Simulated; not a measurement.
# N12Mg12B4, r2SCAN: a self-consistent calculation at fixed positions

Program: an electronic-structure code (development build), plane waves with its own PAW datasets. The cell is strained, with displaced atoms. It was generated, and needn't be a real material.

## Input

Lengths are in Å, energies in eV and positions fractional. Keys for the starting density, mixing and convergence are left out.

```yaml
crystal:
  lattice:
    - [1.86145, 3.186839, 0.110939]
    - [-5.162708, 2.943415, -0.113664]
    - [0.508048, 0.286204, 16.100265]
  atoms:
    - { symbol: "N", position: [0.495081, 0.163071, 0.251016] }
    - { symbol: "N", position: [0.982862, 0.666203, 0.249652] }
    - { symbol: "N", position: [0.005164, 0.327644, 0.751822] }
    - { symbol: "N", position: [0.486733, 0.83569, 0.749303] }
    - { symbol: "N", position: [0.000329, 0.009608, 0.088702] }
    - { symbol: "N", position: [0.494076, 0.49431, 0.079943] }
    - { symbol: "N", position: [0.00609, 0.996102, 0.583824] }
    - { symbol: "N", position: [0.498956, 0.495331, 0.584617] }
    - { symbol: "N", position: [0.998934, 0.995921, 0.415482] }
    - { symbol: "N", position: [0.500016, 0.499151, 0.415243] }
    - { symbol: "N", position: [0.999594, 0.996705, 0.915178] }
    - { symbol: "N", position: [0.512305, 0.497599, 0.911313] }
    - { symbol: Mg, position: [0.492738, 0.158511, 0.126306] }
    - { symbol: Mg, position: [0.998914, 0.667157, 0.123874] }
    - { symbol: Mg, position: [0.005063, 0.33562, 0.625532] }
    - { symbol: Mg, position: [0.499524, 0.833571, 0.625489] }
    - { symbol: Mg, position: [0.51054, 0.160275, 0.378924] }
    - { symbol: Mg, position: [0.003168, 0.66901, 0.376253] }
    - { symbol: Mg, position: [0.992522, 0.333234, 0.87481] }
    - { symbol: Mg, position: [0.487845, 0.836035, 0.878745] }
    - { symbol: Mg, position: [0.999538, 0.000192, 0.251761] }
    - { symbol: Mg, position: [0.500131, 0.503908, 0.248587] }
    - { symbol: Mg, position: [0.006751, 0.004328, 0.747675] }
    - { symbol: Mg, position: [0.510446, 0.49928, 0.747931] }
    - { symbol: B, position: [0.016901, 0.994466, 7.2e-05] }
    - { symbol: B, position: [0.494373, 0.492266, 0.999538] }
    - { symbol: B, position: [0.98594, 0.997577, 0.502205] }
    - { symbol: B, position: [0.501133, 0.50435, 0.500839] }
kpoints:
  mp_grid: { grid: [5, 3, 2], shift: [0.0, 0.5, 0.0] }
magnetization:
  spin_polarized: false
scf:
  occupations: { method: cold, width: 0.1642 }
  lower_state_search: "off"
hamiltonian:
  pseudopotentials: { kind: paw }
  xc: r2scan
basis:
  ecutwfc: 500
```

## Result

- Free energy: -28388.2907 eV per cell, -1013.8675 eV per atom (its zero depends on the PAW datasets)
- Energy extrapolated to zero smearing: -28388.2907 eV per cell
- Valence electrons: 192
- k-points at the start of the run: 16
- Spin: not polarised

Electrons near each atom are the smooth valence density's integral over a sphere (radii in Å: N 1.02, Mg 1.40, B 1.15). The spheres may overlap, only waves up to 11 Å⁻¹ are summed, and the values aren't ionic charges.

| Atom | Electrons |
|---|---|
| N 1 | 4.97 |
| N 2 | 4.99 |
| N 3 | 5.01 |
| N 4 | 4.98 |
| N 5 | 5.10 |
| N 6 | 5.23 |
| N 7 | 5.21 |
| N 8 | 5.18 |
| N 9 | 5.15 |
| N 10 | 5.14 |
| N 11 | 5.15 |
| N 12 | 5.11 |
| Mg 13 | 9.50 |
| Mg 14 | 9.38 |
| Mg 15 | 9.43 |
| Mg 16 | 9.48 |
| Mg 17 | 9.41 |
| Mg 18 | 9.47 |
| Mg 19 | 9.52 |
| Mg 20 | 9.42 |
| Mg 21 | 9.56 |
| Mg 22 | 9.50 |
| Mg 23 | 9.63 |
| Mg 24 | 9.48 |
| B 25 | 3.98 |
| B 26 | 4.29 |
| B 27 | 4.27 |
| B 28 | 4.21 |

Long-wave Fourier components of the smooth valence density, as the integral over the cell of the density times exp(-iG·r), in electrons:

| h k l | d, Å | Re | Im |
|---|---|---|---|
| 0 0 1 | 16.070 | -0.38 | 0.28 |
| 0 0 2 | 8.035 | -27.2 | -0.25 |
| 0 1 0 | 5.939 | 1.13 | 0.02 |
| 0 1 -1 | 5.640 | -1.18 | 0.45 |
| 0 1 1 | 5.505 | 0.71 | -1.22 |
| 0 0 3 | 5.356 | 0.25 | -0.14 |
| 0 1 -2 | 4.863 | -0.09 | 0.31 |
| 0 1 2 | 4.694 | -0.45 | 0.46 |
| 0 1 -3 | 4.053 | 0.92 | 1.29 |
| 0 0 4 | 4.017 | -25.0 | 2.22 |
| 0 1 3 | 3.906 | -0.97 | 0.52 |
| 1 0 0 | 3.685 | 0.03 | -0.47 |
| 1 0 1 | 3.641 | 0.79 | -0.66 |
| 1 0 -1 | 3.545 | -0.99 | -0.42 |

This state isn't known to be the ground state.
